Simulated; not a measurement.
# SeK2, PBE: a self-consistent calculation at fixed positions

Program: an electronic-structure code (development build), plane waves with its own PAW datasets. The cell is a known structure type with other elements put in, at an estimated volume. It was generated, and needn't be a real material.

## Input

Lengths are in Å, energies in eV and positions fractional. Keys for the starting density, mixing and convergence are left out.

```yaml
crystal:
  lattice:
    - [0.0, 3.815187, 3.815187]
    - [3.815187, 0.0, 3.815187]
    - [3.815187, 3.815187, 0.0]
  atoms:
    - { symbol: Se, position: [0.0, 0.0, 0.0] }
    - { symbol: K, position: [0.25, 0.25, 0.25] }
    - { symbol: K, position: [0.75, 0.75, 0.75] }
kpoints:
  mp_grid: { grid: [4, 4, 4], shift: [0.0, 0.0, 0.0] }
magnetization:
  spin_polarized: false
scf:
  occupations: { method: gaussian, width: 0.1073 }
  lower_state_search: "off"
hamiltonian:
  pseudopotentials: { kind: paw }
  xc: pbe
basis:
  ecutwfc: 420
```

## Result

- Free energy: -8547.9622 eV per cell, -2849.3207 eV per atom (its zero depends on the PAW datasets)
- Energy extrapolated to zero smearing: -8547.9622 eV per cell
- Valence electrons: 34
- k-points at the start of the run: 8
- Spin: not polarised

Electrons near each atom are the smooth valence density's integral over a sphere (radii in Å: Se 1.40, K 1.40). The spheres may overlap, only waves up to 11 Å⁻¹ are summed, and the values aren't ionic charges.

| Atom | Electrons |
|---|---|
| Se 1 | 14.98 |
| K 2 | 7.86 |
| K 3 | 7.86 |

Long-wave Fourier components of the smooth valence density, as its integral over the cell times exp(-iG·r), in electrons:

| h k l | d, Å | Re | Im |
|---|---|---|---|
| 0 0 1 | 4.405 | 13.5 | 0.00 |
| 0 1 0 | 4.405 | 13.5 | 0.00 |
| 1 0 0 | 4.405 | 13.5 | 0.00 |
| 1 1 1 | 4.405 | 13.5 | 0.00 |
| 0 1 1 | 3.815 | 0.48 | 0.00 |
| 1 0 1 | 3.815 | 0.48 | 0.00 |
| 1 1 0 | 3.815 | 0.48 | 0.00 |
| 0 1 -1 | 2.698 | 19.2 | 0.00 |
| 1 0 -1 | 2.698 | 19.2 | 0.00 |
| 1 1 2 | 2.698 | 19.2 | 0.00 |
| 1 2 1 | 2.698 | 19.2 | 0.00 |
| 1 -1 0 | 2.698 | 19.2 | 0.00 |
| 2 1 1 | 2.698 | 19.2 | 0.00 |
| 0 1 2 | 2.301 | 8.76 | 0.00 |

This state isn't known to be the ground state.
